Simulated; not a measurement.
# Ho2Cs2Se6Zn2, PBE: a self-consistent calculation at fixed positions

Program: an electronic-structure code (development build), plane waves with its own PAW datasets. The cell is strained, with displaced atoms. It was generated, and needn't be a real material.

## Input

Lengths are in Å, energies in eV and positions fractional. Keys for the starting density, mixing and convergence are left out.

```yaml
crystal:
  lattice:
    - [4.025415, 0.037233, 0.029813]
    - [1.94138, -8.122338, -0.158393]
    - [-0.078713, -0.238841, -11.396141]
  atoms:
    - { symbol: Ho, position: [0.994999, 0.985791, 0.989189] }
    - { symbol: Ho, position: [0.977412, 0.998162, 0.512494] }
    - { symbol: Cs, position: [0.769925, 0.501497, 0.737949] }
    - { symbol: Cs, position: [0.253997, 0.494344, 0.24934] }
    - { symbol: Se, position: [0.449974, 0.217001, 0.954822] }
    - { symbol: Se, position: [0.575492, 0.767579, 0.434939] }
    - { symbol: Se, position: [0.626856, 0.754853, 0.067476] }
    - { symbol: Se, position: [0.358161, 0.223909, 0.543802] }
    - { symbol: Se, position: [0.019641, 0.892156, 0.752164] }
    - { symbol: Se, position: [0.974045, 0.121118, 0.265301] }
    - { symbol: Zn, position: [0.442558, 0.088217, 0.742712] }
    - { symbol: Zn, position: [0.497905, 0.902716, 0.26499] }
kpoints:
  mp_grid: { grid: [5, 3, 2], shift: [0.0, 0.0, 0.5] }
magnetization:
  spin_polarized: false
scf:
  occupations: { method: fermi_dirac }
  lower_state_search: "off"
hamiltonian:
  pseudopotentials: { kind: paw }
  xc: pbe
basis:
  ecutwfc: 420
```

## Result

- Free energy: -73442.6480 eV per cell, -6120.2207 eV per atom (its zero depends on the PAW datasets)
- Energy extrapolated to zero smearing: -73441.9297 eV per cell
- Valence electrons: 180
- k-points at the start of the run: 15
- Spin: not polarised

Electrons near each atom are the smooth valence density's integral over a sphere (radii in Å: Ho 1.40, Cs 1.40, Se 1.40, Zn 1.40). The spheres may overlap, only waves up to 11 Å⁻¹ are summed, and the values aren't ionic charges.

| Atom | Electrons |
|---|---|
| Ho 1 | 18.93 |
| Ho 2 | 18.92 |
| Cs 3 | 6.69 |
| Cs 4 | 6.69 |
| Se 5 | 15.03 |
| Se 6 | 15.18 |
| Se 7 | 15.03 |
| Se 8 | 15.08 |
| Se 9 | 15.13 |
| Se 10 | 14.98 |
| Zn 11 | 11.20 |
| Zn 12 | 11.39 |

Long-wave Fourier components of the smooth valence density, as its integral over the cell times exp(-iG·r), in electrons:

| h k l | d, Å | Re | Im |
|---|---|---|---|
| 0 0 1 | 11.388 | -3.59 | -1.05 |
| 0 1 0 | 8.135 | 73.0 | 1.75 |
| 0 1 1 | 6.755 | 9.96 | 7.04 |
| 0 1 -1 | 6.491 | -14.3 | -2.31 |
| 0 0 2 | 5.694 | 17.4 | 2.68 |
| 0 1 2 | 4.760 | 13.5 | 2.35 |
| 0 1 -2 | 4.575 | 12.5 | -6.75 |
| 0 2 0 | 4.067 | 2.83 | -2.14 |
| 1 0 0 | 3.923 | -1.64 | 0.81 |
| 1 1 0 | 3.891 | 1.09 | -1.75 |
| 0 2 1 | 3.882 | -4.30 | 9.49 |
| 0 0 3 | 3.796 | 7.21 | 1.04 |
| 0 2 -1 | 3.780 | 2.52 | -8.27 |
| 1 0 -1 | 3.736 | -8.72 | 0.31 |

This state isn't known to be the ground state.
